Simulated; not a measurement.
# HSiGaCaTm8, PBE: a self-consistent calculation at fixed positions

Program: an electronic-structure code (development build), plane waves with its own PAW datasets. The cell is a stack of two films. It was generated, and needn't be a real material.

## Input

Lengths are in Å, energies in eV and positions fractional. Keys for the starting density, mixing and convergence are left out.

```yaml
crystal:
  lattice:
    - [3.771454, -0.001083, -0.089854]
    - [-1.012917, 5.628726, -0.006747]
    - [-0.351635, -0.080127, 14.973824]
  atoms:
    - { symbol: H, position: [0.656599, 0.783101, 0.051628] }
    - { symbol: Si, position: [0.360599, 0.217872, 0.072125] }
    - { symbol: Ga, position: [0.830806, 0.177017, 0.170052] }
    - { symbol: Ca, position: [0.117901, 0.691394, 0.133025] }
    - { symbol: Tm, position: [0.031252, 0.443643, 0.302948] }
    - { symbol: Tm, position: [0.549618, 0.429735, 0.484714] }
    - { symbol: Tm, position: [0.072011, 0.452989, 0.669722] }
    - { symbol: Tm, position: [0.505072, 0.471139, 0.854744] }
    - { symbol: Tm, position: [0.557645, 0.976732, 0.360093] }
    - { symbol: Tm, position: [0.018005, 0.937856, 0.546418] }
    - { symbol: Tm, position: [0.494997, 0.954483, 0.728661] }
    - { symbol: Tm, position: [0.059258, 0.951481, 0.920136] }
kpoints:
  mp_grid: { grid: [5, 3, 2], shift: [0.5, 0.5, 0.5] }
magnetization:
  spin_polarized: false
scf:
  occupations: { method: gaussian, width: 0.2126 }
  lower_state_search: "off"
hamiltonian:
  pseudopotentials: { kind: paw }
  xc: pbe
basis:
  ecutwfc: 420
```

## Result

- Free energy: -109540.3754 eV per cell, -9128.3646 eV per atom (its zero depends on the PAW datasets)
- Energy extrapolated to zero smearing: -109539.3413 eV per cell
- Valence electrons: 212
- k-points at the start of the run: 15
- Spin: not polarised

Electrons near each atom are the smooth valence density's integral over a sphere (radii in Å: H 0.66, Si 1.40, Ga 1.40, Ca 1.40, Tm 1.40). The spheres may overlap, only waves up to 11 Å⁻¹ are summed, and the values aren't ionic charges.

| Atom | Electrons |
|---|---|
| H 1 | 0.60 |
| Si 2 | 3.26 |
| Ga 3 | 12.31 |
| Ca 4 | 8.51 |
| Tm 5 | 21.06 |
| Tm 6 | 20.95 |
| Tm 7 | 20.95 |
| Tm 8 | 20.89 |
| Tm 9 | 20.92 |
| Tm 10 | 20.94 |
| Tm 11 | 20.92 |
| Tm 12 | 20.87 |

Long-wave Fourier components of the smooth valence density, as its integral over the cell times exp(-iG·r), in electrons:

| h k l | d, Å | Re | Im |
|---|---|---|---|
| 0 0 1 | 14.960 | -29.1 | 16.0 |
| 0 0 2 | 7.480 | -12.4 | 19.0 |
| 0 1 0 | 5.628 | 3.88 | -7.52 |
| 0 1 -1 | 5.287 | 18.6 | 2.38 |
| 0 1 1 | 5.249 | -5.87 | 7.95 |
| 0 0 3 | 4.987 | -3.67 | 11.3 |
| 0 1 -2 | 4.521 | 13.5 | 7.87 |
| 0 1 2 | 4.474 | 12.4 | 8.59 |
| 0 1 -3 | 3.753 | 9.87 | 8.02 |
| 0 0 4 | 3.740 | -15.2 | 6.94 |
| 0 1 3 | 3.712 | 11.3 | 0.64 |
| 1 0 0 | 3.708 | 6.80 | -4.07 |
| 1 0 -1 | 3.641 | -9.37 | 6.79 |
| 1 0 1 | 3.559 | 23.5 | -20.5 |

This state isn't known to be the ground state.
